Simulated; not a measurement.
# Li8Pb3, PBE: a self-consistent calculation at fixed positions

Program: an electronic-structure code (development build), plane waves with its own PAW datasets. The cell is disordered. It was generated, and needn't be a real material.

## Input

Lengths are in Å, energies in eV and positions fractional. Keys for the starting density, mixing and convergence are left out.

```yaml
crystal:
  lattice:
    - [6.324904, 0.720709, 0.220302]
    - [0.167638, 5.83782, 0.405462]
    - [0.115508, -0.538355, 5.866173]
  atoms:
    - { symbol: Li, position: [0.983271, 0.246332, 0.529682] }
    - { symbol: Li, position: [0.070686, 0.63414, 0.984982] }
    - { symbol: Li, position: [0.69007, 0.015424, 0.708585] }
    - { symbol: Li, position: [0.647857, 0.476248, 0.34087] }
    - { symbol: Pb, position: [0.918046, 0.091807, 0.092324] }
    - { symbol: Pb, position: [0.355551, 0.375102, 0.675566] }
    - { symbol: Pb, position: [0.305329, 0.271878, 0.198598] }
    - { symbol: Li, position: [0.721183, 0.470569, 0.868802] }
    - { symbol: Li, position: [0.355403, 0.867487, 0.526947] }
    - { symbol: Li, position: [0.975892, 0.756826, 0.428841] }
    - { symbol: Li, position: [0.566039, 0.8569, 0.104663] }
kpoints:
  mp_grid: { grid: [3, 3, 3], shift: [0.5, 0.0, 0.5] }
magnetization:
  spin_polarized: false
scf:
  occupations: { method: fermi_dirac }
  lower_state_search: "off"
hamiltonian:
  pseudopotentials: { kind: paw }
  xc: pbe
basis:
  ecutwfc: 420
```

## Result

- Free energy: -37356.8781 eV per cell, -3396.0798 eV per atom (its zero depends on the PAW datasets)
- Energy extrapolated to zero smearing: -37356.8153 eV per cell
- Valence electrons: 66
- k-points at the start of the run: 14
- Spin: not polarised

Electrons near each atom are the smooth valence density's integral over a sphere (radii in Å: Li 1.40, Pb 1.40). The spheres may overlap, only waves up to 11 Å⁻¹ are summed, and the values aren't ionic charges.

| Atom | Electrons |
|---|---|
| Li 1 | 2.76 |
| Li 2 | 2.69 |
| Li 3 | 2.67 |
| Li 4 | 2.72 |
| Pb 5 | 12.15 |
| Pb 6 | 12.17 |
| Pb 7 | 12.16 |
| Li 8 | 2.69 |
| Li 9 | 2.55 |
| Li 10 | 2.58 |
| Li 11 | 2.64 |

Long-wave Fourier components of the smooth valence density, as its integral over the cell times exp(-iG·r), in electrons:

| h k l | d, Å | Re | Im |
|---|---|---|---|
| 1 0 0 | 6.297 | -0.49 | -9.14 |
| 0 0 1 | 5.884 | 5.17 | -6.31 |
| 0 1 0 | 5.791 | -0.82 | -21.4 |
| 1 1 0 | 4.608 | -0.49 | 12.0 |
| 1 0 1 | 4.404 | 7.28 | -0.78 |
| 1 0 -1 | 4.201 | 7.42 | 11.9 |
| 0 1 -1 | 4.187 | 10.7 | 5.07 |
| 0 1 1 | 4.071 | 3.03 | -10.7 |
| 1 -1 0 | 3.985 | 19.0 | 6.66 |
| 1 1 1 | 3.649 | -2.17 | 0.89 |
| 1 1 -1 | 3.607 | 8.03 | -2.42 |
| 1 -1 1 | 3.377 | 1.16 | 0.52 |
| 1 -1 -1 | 3.226 | 1.38 | 9.10 |
| 2 0 0 | 3.148 | -1.95 | 15.5 |

This state isn't known to be the ground state.
